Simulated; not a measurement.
# Ga2Mn6N2, PBE with spin-orbit coupling: a self-consistent calculation at fixed positions

Program: an electronic-structure code (development build), plane waves with its own PAW datasets. The cell is strained, with displaced atoms. It was generated, and needn't be a real material.

## Input

Lengths are in Å, energies in eV and positions fractional. Keys for the starting density, mixing and convergence are left out.

```yaml
crystal:
  lattice:
    - [3.817296, 0.111986, -3.768423]
    - [-0.057614, 4.069691, -0.1696]
    - [3.735255, -0.227214, 3.686382]
  atoms:
    - { symbol: Ga, position: [0.021713, 0.036536, 0.008906] }
    - { symbol: Ga, position: [0.511834, 0.977076, 0.488095] }
    - { symbol: Mn, position: [0.240319, 0.540426, 0.751028] }
    - { symbol: Mn, position: [0.766282, 0.488223, 0.254844] }
    - { symbol: Mn, position: [0.992467, 0.962116, 0.490371] }
    - { symbol: Mn, position: [0.513595, 0.965771, 0.980347] }
    - { symbol: Mn, position: [0.256715, 0.494983, 0.272542] }
    - { symbol: Mn, position: [0.773259, 0.51069, 0.746377] }
    - { symbol: "N", position: [0.010946, 0.465726, 0.507844] }
    - { symbol: "N", position: [0.478444, 0.49264, 0.997619] }
kpoints:
  mp_grid: { grid: [4, 5, 4], shift: [0.5, 0.5, 0.5] }
magnetization:
  noncollinear: true
  spin_orbit: true
scf:
  occupations: { method: fermi_dirac }
hamiltonian:
  pseudopotentials: { kind: paw_fr }
  xc: pbe
basis:
  ecutwfc: 420
```

## Result

- Free energy: -31728.8231 eV per cell, -3172.8823 eV per atom (its zero depends on the PAW datasets)
- Energy extrapolated to zero smearing: -31728.5583 eV per cell
- Valence electrons: 126
- k-points at the start of the run: 40
- Spin: spinor wavefunctions, with every site's spin moment under 0.01 μB

Electrons near each atom are the smooth valence density's integral over a sphere (radii in Å: Ga 1.40, Mn 1.40, N 1.02). The spheres may overlap, only waves up to 11 Å⁻¹ are summed, and the values aren't ionic charges.

| Atom | Electrons |
|---|---|
| Ga 1 | 12.26 |
| Ga 2 | 12.22 |
| Mn 3 | 15.54 |
| Mn 4 | 15.12 |
| Mn 5 | 14.97 |
| Mn 6 | 14.90 |
| Mn 7 | 15.52 |
| Mn 8 | 15.32 |
| N 9 | 5.42 |
| N 10 | 5.12 |

Long-wave Fourier components of the smooth valence density, as the integral over the cell of the density times exp(-iG·r), in electrons:

| h k l | d, Å | Re | Im |
|---|---|---|---|
| 1 0 0 | 5.360 | 3.53 | 0.00 |
| 0 0 1 | 5.234 | -2.53 | -0.25 |
| 0 1 0 | 4.056 | -11.7 | 6.22 |
| 1 0 1 | 3.774 | -10.7 | -1.12 |
| 1 0 -1 | 3.716 | -10.7 | -0.88 |
| 0 1 -1 | 3.344 | 6.72 | -2.63 |
| 1 1 0 | 3.301 | -1.39 | -2.21 |
| 1 -1 0 | 3.172 | -4.72 | 5.00 |
| 0 1 1 | 3.085 | -2.85 | -3.55 |
| 1 1 -1 | 2.868 | 3.69 | -4.77 |
| 1 -1 1 | 2.807 | 4.13 | -2.26 |
| 1 1 1 | 2.721 | 3.56 | -8.03 |
| 2 0 0 | 2.680 | 3.61 | 0.56 |
| 1 -1 -1 | 2.628 | 3.67 | 6.67 |

A later search on this cell and these settings reached a state 116 meV per atom lower, so the state above isn't the ground state.
